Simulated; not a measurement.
# BaPtGe3Au4Lu2Si4, PBE: a self-consistent calculation at fixed positions

Program: an electronic-structure code (development build), plane waves with its own PAW datasets. The cell is a stack of two films. It was generated, and needn't be a real material.

## Input

Lengths are in Å, energies in eV and positions fractional. Keys for the starting density, mixing and convergence are left out.

```yaml
crystal:
  lattice:
    - [6.121407, 0.054257, 0.091961]
    - [1.51129, -3.917041, -0.036194]
    - [0.190232, 0.185497, 13.042451]
  atoms:
    - { symbol: Ba, position: [0.38021, 0.426487, 0.170652] }
    - { symbol: Pt, position: [0.995665, 0.124213, 0.059451] }
    - { symbol: Ge, position: [0.713861, 0.790111, 0.30844] }
    - { symbol: Ge, position: [0.828794, 0.680471, 0.07902] }
    - { symbol: Ge, position: [0.972146, 0.147349, 0.255523] }
    - { symbol: Au, position: [0.94915, 0.046109, 0.45244] }
    - { symbol: Au, position: [0.192609, 0.912218, 0.738292] }
    - { symbol: Au, position: [0.056623, 0.47034, 0.585013] }
    - { symbol: Au, position: [0.294169, 0.337928, 0.885572] }
    - { symbol: Lu, position: [0.488913, 0.80467, 0.521018] }
    - { symbol: Lu, position: [0.74076, 0.677276, 0.808482] }
    - { symbol: Si, position: [0.85963, 0.086039, 0.63202] }
    - { symbol: Si, position: [0.110553, 0.983533, 0.920204] }
    - { symbol: Si, position: [0.14963, 0.469321, 0.418772] }
    - { symbol: Si, position: [0.409189, 0.302755, 0.703421] }
kpoints:
  mp_grid: { grid: [3, 5, 2], shift: [0.5, 0.5, 0.5] }
magnetization:
  spin_polarized: false
scf:
  occupations: { method: fermi_dirac }
  lower_state_search: "off"
hamiltonian:
  pseudopotentials: { kind: paw }
  xc: pbe
basis:
  ecutwfc: 420
```

## Result

- Free energy: -115963.0280 eV per cell, -7730.8685 eV per atom (its zero depends on the PAW datasets)
- Energy extrapolated to zero smearing: -115962.9195 eV per cell
- Valence electrons: 212
- k-points at the start of the run: 15
- Spin: not polarised

Electrons near each atom are the smooth valence density's integral over a sphere (radii in Å: Ba 1.40, Pt 1.40, Ge 1.40, Au 1.40, Lu 1.40, Si 1.40). The spheres may overlap, only waves up to 11 Å⁻¹ are summed, and the values aren't ionic charges.

| Atom | Electrons |
|---|---|
| Ba 1 | 7.38 |
| Pt 2 | 17.70 |
| Ge 3 | 12.88 |
| Ge 4 | 13.26 |
| Ge 5 | 13.03 |
| Au 6 | 18.22 |
| Au 7 | 18.22 |
| Au 8 | 18.31 |
| Au 9 | 18.13 |
| Lu 10 | 22.71 |
| Lu 11 | 22.69 |
| Si 12 | 3.75 |
| Si 13 | 4.93 |
| Si 14 | 3.74 |
| Si 15 | 3.58 |

Long-wave Fourier components of the smooth valence density, as its integral over the cell times exp(-iG·r), in electrons:

| h k l | d, Å | Re | Im |
|---|---|---|---|
| 0 0 1 | 13.034 | -12.6 | 19.3 |
| 0 0 2 | 6.517 | 5.61 | 0.16 |
| 1 0 0 | 5.728 | 37.9 | 5.88 |
| 1 0 1 | 5.319 | 30.6 | -10.8 |
| 1 0 -1 | 5.172 | -16.4 | 13.5 |
| 1 0 2 | 4.386 | -4.21 | -20.5 |
| 0 0 3 | 4.345 | -34.2 | -7.32 |
| 1 0 -2 | 4.223 | 10.2 | 7.47 |
| 1 1 0 | 3.954 | -21.5 | -32.0 |
| 0 1 0 | 3.929 | 13.0 | 21.8 |
| 0 1 -1 | 3.792 | 1.95 | -3.05 |
| 1 1 -1 | 3.787 | -9.70 | 30.5 |
| 1 1 1 | 3.781 | -0.18 | -5.30 |
| 0 1 1 | 3.732 | -28.2 | -32.9 |

This state isn't known to be the ground state.
